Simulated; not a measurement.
# Ru, r2SCAN with spin-orbit coupling: a self-consistent calculation at fixed positions

Program: an electronic-structure code (development build), plane waves with its own PAW datasets. The cell is a known structure type with other elements put in, at an estimated volume. It was generated, and needn't be a real material.

## Input

Lengths are in Å, energies in eV and positions fractional. Keys for the starting density, mixing and convergence are left out.

```yaml
crystal:
  lattice:
    - [-1.854147, 1.854147, 1.992015]
    - [1.854147, -1.854147, 1.992015]
    - [1.854147, 1.854147, -1.992015]
  atoms:
    - { symbol: Ru, position: [0.0, 0.0, 0.0] }
kpoints:
  mp_grid: { grid: [7, 7, 7], shift: [0.5, 0.5, 0.5] }
magnetization:
  noncollinear: true
  spin_orbit: true
scf:
  occupations: { method: fermi_dirac }
hamiltonian:
  pseudopotentials: { kind: paw_fr }
  xc: r2scan
basis:
  ecutwfc: 500
```

## Result

- Free energy: -5880.5451 eV per cell, -5880.5451 eV per atom (its zero depends on the PAW datasets)
- Energy extrapolated to zero smearing: -5880.4662 eV per cell
- Valence electrons: 16
- k-points at the start of the run: 343 (the crystal's symmetry wasn't imposed)
- Spin: spinor wavefunctions, with every site's spin moment under 0.01 μB

Electrons near each atom are the smooth valence density's integral over a sphere (radii in Å: Ru 1.40). The spheres may overlap, only waves up to 11 Å⁻¹ are summed, and the values aren't ionic charges.

| Atom | Electrons |
|---|---|
| Ru 1 | 14.37 |

Long-wave Fourier components of the smooth valence density, as its integral over the cell times exp(-iG·r), in electrons:

| h k l | d, Å | Re | Im |
|---|---|---|---|
| 0 1 0 | 2.714 | 8.65 | 0.00 |
| 0 1 -1 | 2.714 | 8.65 | 0.00 |
| 1 0 0 | 2.714 | 8.65 | 0.00 |
| 1 0 -1 | 2.714 | 8.65 | 0.00 |
| 0 0 1 | 2.622 | 8.35 | 0.00 |
| 1 -1 0 | 2.622 | 8.35 | 0.00 |
| 1 1 -1 | 1.992 | 5.79 | 0.00 |
| 1 -1 1 | 1.854 | 5.12 | 0.00 |
| 1 -1 -1 | 1.854 | 5.12 | 0.00 |
| 0 2 -1 | 1.586 | 3.67 | 0.00 |
| 1 1 0 | 1.586 | 3.67 | 0.00 |
| 1 1 -2 | 1.586 | 3.67 | 0.00 |
| 2 0 -1 | 1.586 | 3.67 | 0.00 |
| 0 1 1 | 1.531 | 3.36 | 0.00 |

A later search on this cell and these settings reached a lower state, so the state above isn't the ground state.
